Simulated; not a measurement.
# I2CH2SO4Zn, r2SCAN: a self-consistent calculation at fixed positions

Program: an electronic-structure code (development build), plane waves with its own PAW datasets. The cell is a stack of two films. It was generated, and needn't be a real material.

## Input

Lengths are in Å, energies in eV and positions fractional. Keys for the starting density, mixing and convergence are left out.

```yaml
crystal:
  lattice:
    - [4.784024, 0.030136, 0.037043]
    - [-2.164886, 4.304046, -0.07456]
    - [0.086506, -0.151541, 10.808872]
  atoms:
    - { symbol: I, position: [0.484853, 0.239484, 0.070932] }
    - { symbol: I, position: [0.990214, 0.737221, 0.314355] }
    - { symbol: C, position: [0.765957, 0.513553, 0.45807] }
    - { symbol: H, position: [0.510741, 0.487896, 0.446945] }
    - { symbol: H, position: [0.755072, 0.284366, 0.456601] }
    - { symbol: S, position: [0.898171, 0.907562, 0.916718] }
    - { symbol: O, position: [0.598718, 0.797209, 0.867468] }
    - { symbol: O, position: [0.078832, 0.777316, 0.857959] }
    - { symbol: O, position: [0.094437, 0.270623, 0.862476] }
    - { symbol: O, position: [0.252857, 0.612101, 0.64498] }
    - { symbol: Zn, position: [0.24916, 0.606131, 0.80856] }
kpoints:
  mp_grid: { grid: [4, 4, 2], shift: [0.5, 0.5, 0.5] }
magnetization:
  spin_polarized: false
scf:
  occupations: { method: gaussian, width: 0.0333 }
  lower_state_search: "off"
hamiltonian:
  pseudopotentials: { kind: paw }
  xc: r2scan
total_charge: -1
basis:
  ecutwfc: 500
```

## Result

- Free energy: -21826.5643 eV per cell, -1984.2331 eV per atom (its zero depends on the PAW datasets)
- Energy extrapolated to zero smearing: -21826.5618 eV per cell
- Valence electrons: 83
- k-points at the start of the run: 16
- Spin: not polarised

Electrons near each atom are the smooth valence density's integral over a sphere (radii in Å: I 1.40, C 1.06, H 0.66, S 1.32, O 0.95, Zn 1.40). The spheres may overlap, only waves up to 11 Å⁻¹ are summed, and the values aren't ionic charges.

| Atom | Electrons |
|---|---|
| I 1 | 15.14 |
| I 2 | 15.27 |
| C 3 | 4.09 |
| H 4 | 0.77 |
| H 5 | 0.88 |
| S 6 | 8.88 |
| O 7 | 6.27 |
| O 8 | 6.43 |
| O 9 | 6.00 |
| O 10 | 5.49 |
| Zn 11 | 15.78 |

Long-wave Fourier components of the smooth valence density, as its integral over the cell times exp(-iG·r), in electrons:

| h k l | d, Å | Re | Im |
|---|---|---|---|
| 0 0 1 | 10.805 | 19.6 | 8.24 |
| 0 0 2 | 5.402 | -5.91 | 23.1 |
| 0 1 0 | 4.316 | -11.1 | 15.6 |
| 1 0 0 | 4.287 | 7.07 | -11.8 |
| 1 -1 0 | 4.078 | -3.34 | -11.8 |
| 0 1 -1 | 4.047 | 15.2 | -5.07 |
| 1 0 1 | 3.988 | 4.68 | -5.45 |
| 1 0 -1 | 3.983 | -25.3 | -4.05 |
| 0 1 1 | 3.971 | 1.27 | -16.5 |
| 1 -1 1 | 3.850 | -25.6 | -4.32 |
| 1 -1 -1 | 3.781 | 34.8 | 5.07 |
| 0 0 3 | 3.602 | -5.17 | -1.53 |
| 0 1 -2 | 3.418 | 28.2 | -19.3 |
| 1 0 2 | 3.361 | -15.8 | 33.5 |

This state isn't known to be the ground state.
